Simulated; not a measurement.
# Cd2F4, r2SCAN: a self-consistent calculation at fixed positions

Program: an electronic-structure code (development build), plane waves with its own PAW datasets. The cell is disordered. It was generated, and needn't be a real material.

## Input

Lengths are in Å, energies in eV and positions fractional. Keys for the starting density, mixing and convergence are left out.

```yaml
crystal:
  lattice:
    - [4.405006, -0.217971, 0.123423]
    - [-0.452609, 4.058642, -0.428485]
    - [-0.475505, -0.028235, 4.782304]
  atoms:
    - { symbol: Cd, position: [0.295171, 0.543097, 0.279326] }
    - { symbol: Cd, position: [0.717125, 0.062133, 0.975869] }
    - { symbol: F, position: [0.902445, 0.593964, 0.695963] }
    - { symbol: F, position: [0.562742, 0.113075, 0.474141] }
    - { symbol: F, position: [0.980189, 0.973528, 0.436787] }
    - { symbol: F, position: [0.220274, 0.189496, 0.7598] }
kpoints:
  mp_grid: { grid: [4, 5, 4], shift: [0.5, 0.5, 0.0] }
magnetization:
  spin_polarized: false
scf:
  occupations: { method: fermi_dirac }
  lower_state_search: "off"
hamiltonian:
  pseudopotentials: { kind: paw }
  xc: r2scan
basis:
  ecutwfc: 500
```

## Result

- Free energy: -19770.4507 eV per cell, -3295.0751 eV per atom (its zero depends on the PAW datasets)
- Energy extrapolated to zero smearing: -19770.4339 eV per cell
- Valence electrons: 68
- k-points at the start of the run: 40
- Spin: not polarised

Electrons near each atom are the smooth valence density's integral over a sphere (radii in Å: Cd 1.40, F 0.96). The spheres may overlap, only waves up to 11 Å⁻¹ are summed, and the values aren't ionic charges.

| Atom | Electrons |
|---|---|
| Cd 1 | 18.29 |
| Cd 2 | 18.34 |
| F 3 | 6.63 |
| F 4 | 6.65 |
| F 5 | 6.62 |
| F 6 | 6.61 |

Long-wave Fourier components of the smooth valence density, as its integral over the cell times exp(-iG·r), in electrons:

| h k l | d, Å | Re | Im |
|---|---|---|---|
| 0 0 1 | 4.764 | -0.66 | -4.78 |
| 1 0 0 | 4.337 | -0.99 | 0.96 |
| 0 1 0 | 4.027 | 7.30 | -7.07 |
| 1 0 -1 | 3.358 | 8.82 | 4.27 |
| 0 1 -1 | 3.260 | 1.11 | -14.5 |
| 1 -1 0 | 3.238 | -3.93 | 17.1 |
| 1 0 1 | 3.075 | -15.3 | 18.7 |
| 0 1 1 | 2.918 | 13.2 | 4.87 |
| 1 1 0 | 2.729 | 1.91 | 26.3 |
| 1 -1 1 | 2.709 | 10.1 | 12.2 |
| 1 -1 -1 | 2.648 | -21.5 | 10.3 |
| 1 1 -1 | 2.514 | -11.9 | 20.0 |
| 0 0 2 | 2.382 | -0.44 | 10.0 |
| 1 1 1 | 2.244 | 11.1 | -11.0 |

This state isn't known to be the ground state.
